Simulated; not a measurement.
# CdSi2Sb4, r2SCAN0: a self-consistent calculation at fixed positions

Program: an electronic-structure code (development build), plane waves with its own PAW datasets. The cell is a known structure type with other elements put in, at an estimated volume. It was generated, and needn't be a real material.

## Input

Lengths are in Å, energies in eV and positions fractional. Keys for the starting density, mixing and convergence are left out.

```yaml
crystal:
  lattice:
    - [0.0, 5.856841, 0.0]
    - [5.856841, 0.0, 0.0]
    - [2.928421, 2.928421, -5.676128]
  atoms:
    - { symbol: Cd, position: [0.0, 0.0, 0.0] }
    - { symbol: Si, position: [0.75, 0.25, 0.5] }
    - { symbol: Si, position: [0.5, 0.5, 0.0] }
    - { symbol: Sb, position: [0.395, 0.405, 0.73] }
    - { symbol: Sb, position: [0.595, 0.125, 0.27] }
    - { symbol: Sb, position: [0.875, 0.865, 0.73] }
    - { symbol: Sb, position: [0.135, 0.605, 0.27] }
kpoints:
  mp_grid: { grid: [2, 2, 2], shift: [0, 0, 0] }
magnetization:
  spin_polarized: false
scf:
  occupations: { method: cold, width: 0.0512 }
hamiltonian:
  pseudopotentials: { kind: paw }
  xc: r2scan0
basis:
  ecutwfc: 500
```

## Result

The hybrid ran on the mesh above. Its free energy and density were then corrected to a 4×4×3 mesh, by adding the change that an r2SCAN run showed between the two meshes.

- Free energy: -35539.5093 eV per cell, -5077.0728 eV per atom (its zero depends on the PAW datasets)
- Valence electrons: 88
- k-points at the start of the run: 4
- Spin: not polarised

Electrons near each atom are the smooth valence density's integral over a sphere (radii in Å: Cd 1.40, Si 1.40, Sb 1.40). The spheres may overlap, only waves up to 11 Å⁻¹ are summed, and the values aren't ionic charges.

| Atom | Electrons |
|---|---|
| Cd 1 | 18.96 |
| Si 2 | 3.55 |
| Si 3 | 3.57 |
| Sb 4 | 13.24 |
| Sb 5 | 13.23 |
| Sb 6 | 13.24 |
| Sb 7 | 13.24 |

Long-wave Fourier components of the smooth valence density, as its integral over the cell times exp(-iG·r), in electrons:

| h k l | d, Å | Re | Im |
|---|---|---|---|
| 0 0 1 | 5.676 | 11.3 | 0.00 |
| 0 1 0 | 5.205 | 11.6 | -1.36 |
| 0 1 1 | 5.205 | 11.6 | 1.37 |
| 1 0 0 | 5.205 | 11.6 | 1.37 |
| 1 0 1 | 5.205 | 11.6 | -1.37 |
| 1 1 1 | 4.141 | 16.2 | 0.00 |
| 1 -1 0 | 4.141 | 16.3 | 0.00 |
| 1 1 0 | 3.346 | 17.2 | 38.0 |
| 1 1 2 | 3.346 | 17.2 | -37.9 |
| 1 -1 1 | 3.346 | 17.2 | 37.9 |
| 1 -1 -1 | 3.346 | 17.2 | -37.9 |
| 0 1 2 | 3.178 | 15.6 | -1.80 |
| 1 0 2 | 3.178 | 15.6 | 1.80 |
| 0 1 -1 | 3.178 | 15.6 | 1.80 |

This state isn't known to be the ground state.
